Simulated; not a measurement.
# Br6HfCs2, a composed functional: a self-consistent calculation at fixed positions

Program: an electronic-structure code (development build), plane waves with its own PAW datasets. The cell is a known structure type with other elements put in, then strained and with its atoms displaced. It was generated, and needn't be a real material.

## Input

Lengths are in Å, energies in eV and positions fractional. Keys for the starting density, mixing and convergence are left out.

```yaml
crystal:
  lattice:
    - [0.002163, 5.425782, 5.418112]
    - [5.413372, 0.010831, 5.409443]
    - [5.417553, 5.421294, 0.00665]
  atoms:
    - { symbol: Br, position: [0.765418, 0.252976, 0.203529] }
    - { symbol: Br, position: [0.191278, 0.729635, 0.301179] }
    - { symbol: Br, position: [0.285331, 0.772758, 0.718103] }
    - { symbol: Br, position: [0.734841, 0.249157, 0.753036] }
    - { symbol: Br, position: [0.233849, 0.247556, 0.748598] }
    - { symbol: Br, position: [0.739108, 0.736203, 0.241913] }
    - { symbol: Hf, position: [0.021898, 0.973006, 0.992466] }
    - { symbol: Cs, position: [0.271092, 0.237403, 0.19888] }
    - { symbol: Cs, position: [0.727725, 0.724192, 0.808536] }
kpoints:
  mp_grid: { grid: [3, 3, 3], shift: [0.5, 0.5, 0.5] }
magnetization:
  spin_polarized: false
scf:
  occupations: { method: fermi_dirac, width: 0.118 }
  lower_state_search: "off"
hamiltonian:
  pseudopotentials: { kind: paw }
  xc:
    exchange: { pbe: { weight: 1.0, kappa: 0.687, mu: 0.1228 } }
    correlation: { pbe: { weight: 1.0, beta: 0.0438 } }
basis:
  ecutwfc: 420
```

## Result

- Free energy: -43199.8970 eV per cell, -4799.9886 eV per atom (its zero depends on the PAW datasets)
- Energy extrapolated to zero smearing: -43199.8970 eV per cell
- Valence electrons: 86
- k-points at the start of the run: 14
- Spin: not polarised

Electrons near each atom are the smooth valence density's integral over a sphere (radii in Å: Br 1.40, Hf 1.40, Cs 1.40). The spheres may overlap, only waves up to 11 Å⁻¹ are summed, and the values aren't ionic charges.

| Atom | Electrons |
|---|---|
| Br 1 | 6.10 |
| Br 2 | 6.07 |
| Br 3 | 6.09 |
| Br 4 | 6.05 |
| Br 5 | 6.09 |
| Br 6 | 6.06 |
| Hf 7 | 23.72 |
| Cs 8 | 6.68 |
| Cs 9 | 6.69 |

Long-wave Fourier components of the smooth valence density, as its integral over the cell times exp(-iG·r), in electrons:

| h k l | d, Å | Re | Im |
|---|---|---|---|
| 1 1 1 | 6.260 | 22.8 | 1.64 |
| 1 0 0 | 6.256 | 22.0 | -2.49 |
| 0 0 1 | 6.249 | 26.6 | 1.41 |
| 0 1 0 | 6.243 | 21.8 | 3.58 |
| 1 0 1 | 5.418 | 20.8 | -0.29 |
| 0 1 1 | 5.414 | 20.9 | 1.66 |
| 1 1 0 | 5.410 | 20.0 | -1.70 |
| 2 1 1 | 3.834 | 20.8 | -6.34 |
| 1 1 2 | 3.832 | 19.3 | 3.02 |
| 1 0 -1 | 3.828 | 18.6 | 2.43 |
| 1 -1 0 | 3.828 | 19.4 | -7.42 |
| 1 2 1 | 3.826 | 19.7 | 7.17 |
| 0 1 -1 | 3.823 | 19.3 | -1.10 |
| 2 1 2 | 3.270 | 22.0 | -0.01 |

This state isn't known to be the ground state.
